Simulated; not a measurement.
# Pt4Hg2Pb5, LDA: a self-consistent calculation at fixed positions

Program: an electronic-structure code (development build), plane waves with its own PAW datasets. The cell is a crystal's, with a point defect. It was generated, and needn't be a real material.

## Input

Lengths are in Å, energies in eV and positions fractional. Keys for the starting density, mixing and convergence are left out.

```yaml
crystal:
  lattice:
    - [7.717528, 0.011195, 0.010061]
    - [0.011195, 7.701954, -0.001306]
    - [0.007251, -0.000941, 5.545148]
  atoms:
    - { symbol: Pt, position: [0.017676, 0.987865, 0.973344] }
    - { symbol: Pt, position: [0.538317, 0.970409, 0.020951] }
    - { symbol: Pt, position: [0.007792, 0.557007, 0.012531] }
    - { symbol: Pt, position: [0.527521, 0.491216, 0.984539] }
    - { symbol: Hg, position: [0.33831, 0.643642, 0.355777] }
    - { symbol: Hg, position: [0.611484, 0.332562, 0.617122] }
    - { symbol: Pb, position: [0.817695, 0.174197, 0.294862] }
    - { symbol: Pb, position: [0.791497, 0.640336, 0.247019] }
    - { symbol: Pb, position: [0.184751, 0.804701, 0.724545] }
    - { symbol: Pb, position: [0.634198, 0.807586, 0.74222] }
    - { symbol: Pb, position: [0.172894, 0.386338, 0.696354] }
kpoints:
  mp_grid: { grid: [3, 3, 3], shift: [0.5, 0.5, 0.0] }
magnetization:
  spin_polarized: false
scf:
  occupations: { method: fermi_dirac, width: 0.0195 }
  lower_state_search: "off"
hamiltonian:
  pseudopotentials: { kind: paw }
  xc: lda
basis:
  ecutwfc: 420
```

## Result

- Free energy: -134025.8107 eV per cell, -12184.1646 eV per atom (its zero depends on the PAW datasets)
- Energy extrapolated to zero smearing: -134025.8089 eV per cell
- Valence electrons: 182
- k-points at the start of the run: 14
- Spin: not polarised

Electrons near each atom are the smooth valence density's integral over a sphere (radii in Å: Pt 1.40, Hg 1.40, Pb 1.40). The spheres may overlap, only waves up to 11 Å⁻¹ are summed, and the values aren't ionic charges.

| Atom | Electrons |
|---|---|
| Pt 1 | 16.95 |
| Pt 2 | 17.23 |
| Pt 3 | 17.30 |
| Pt 4 | 16.94 |
| Hg 5 | 18.60 |
| Hg 6 | 18.69 |
| Pb 7 | 11.99 |
| Pb 8 | 12.38 |
| Pb 9 | 12.26 |
| Pb 10 | 12.56 |
| Pb 11 | 12.01 |

Long-wave Fourier components of the smooth valence density, as its integral over the cell times exp(-iG·r), in electrons:

| h k l | d, Å | Re | Im |
|---|---|---|---|
| 1 0 0 | 7.718 | -12.4 | 10.6 |
| 0 1 0 | 7.702 | -22.8 | 21.4 |
| 0 0 1 | 5.545 | 29.0 | 9.82 |
| 1 1 0 | 5.460 | 25.5 | 9.10 |
| 1 -1 0 | 5.444 | -8.26 | 7.45 |
| 1 0 1 | 4.509 | 23.5 | 1.18 |
| 0 1 -1 | 4.501 | 6.60 | 8.88 |
| 0 1 1 | 4.499 | 19.1 | 17.8 |
| 1 0 -1 | 4.498 | 0.13 | 10.9 |
| 1 1 1 | 3.893 | -24.8 | -6.39 |
| 1 -1 1 | 3.889 | 19.0 | 1.52 |
| 1 1 -1 | 3.887 | -14.3 | 2.07 |
| 1 -1 -1 | 3.881 | -2.85 | -14.1 |
| 2 0 0 | 3.859 | 19.1 | -28.2 |

This state isn't known to be the ground state.
